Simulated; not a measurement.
# SrAuBi, HSE06: a self-consistent calculation at fixed positions

Program: an electronic-structure code (development build), plane waves with its own PAW datasets. The cell is a known structure type with other elements put in, at an estimated volume. It was generated, and needn't be a real material.

## Input

Lengths are in Å, energies in eV and positions fractional. Keys for the starting density, mixing and convergence are left out.

```yaml
crystal:
  lattice:
    - [0.0, 3.53841, 3.53841]
    - [3.53841, 0.0, 3.53841]
    - [3.53841, 3.53841, 0.0]
  atoms:
    - { symbol: Sr, position: [0.0, 0.0, 0.0] }
    - { symbol: Au, position: [0.25, 0.25, 0.25] }
    - { symbol: Bi, position: [0.5, 0.5, 0.5] }
kpoints:
  mp_grid: { grid: [3, 3, 3], shift: [0, 0, 0] }
magnetization:
  spin_polarized: false
scf:
  occupations: { method: fermi_dirac, width: 0.0207 }
hamiltonian:
  pseudopotentials: { kind: paw }
  xc: hse06
basis:
  ecutwfc: 420
```

## Result

The hybrid ran on the mesh above. Its free energy and density were then corrected to a 5×5×5 mesh, by adding the change that a PBE run showed between the two meshes.

- Free energy: -29101.5490 eV per cell, -9700.5163 eV per atom (its zero depends on the PAW datasets)
- Valence electrons: 44
- k-points at the start of the run: 4
- Spin: not polarised

Electrons near each atom are the smooth valence density's integral over a sphere (radii in Å: Sr 1.40, Au 1.40, Bi 1.40). The spheres may overlap, only waves up to 11 Å⁻¹ are summed, and the values aren't ionic charges.

| Atom | Electrons |
|---|---|
| Sr 1 | 8.08 |
| Au 2 | 17.88 |
| Bi 3 | 12.90 |

Long-wave Fourier components of the smooth valence density, as the integral over the cell of the density times exp(-iG·r), in electrons:

| h k l | d, Å | Re | Im |
|---|---|---|---|
| 0 0 1 | 4.086 | -4.17 | -14.6 |
| 0 1 0 | 4.086 | -4.17 | -14.6 |
| 1 0 0 | 4.086 | -4.17 | -14.6 |
| 1 1 1 | 4.086 | -4.17 | 14.6 |
| 0 1 1 | 3.538 | 1.45 | 0.00 |
| 1 0 1 | 3.538 | 1.45 | 0.00 |
| 1 1 0 | 3.538 | 1.45 | 0.00 |
| 0 1 -1 | 2.502 | 19.6 | 0.00 |
| 1 0 -1 | 2.502 | 19.6 | 0.00 |
| 1 1 2 | 2.502 | 19.6 | 0.00 |
| 1 2 1 | 2.502 | 19.6 | 0.00 |
| 1 -1 0 | 2.502 | 19.6 | 0.00 |
| 2 1 1 | 2.502 | 19.6 | 0.00 |
| 0 1 2 | 2.134 | -2.17 | 7.77 |

This state isn't known to be the ground state.
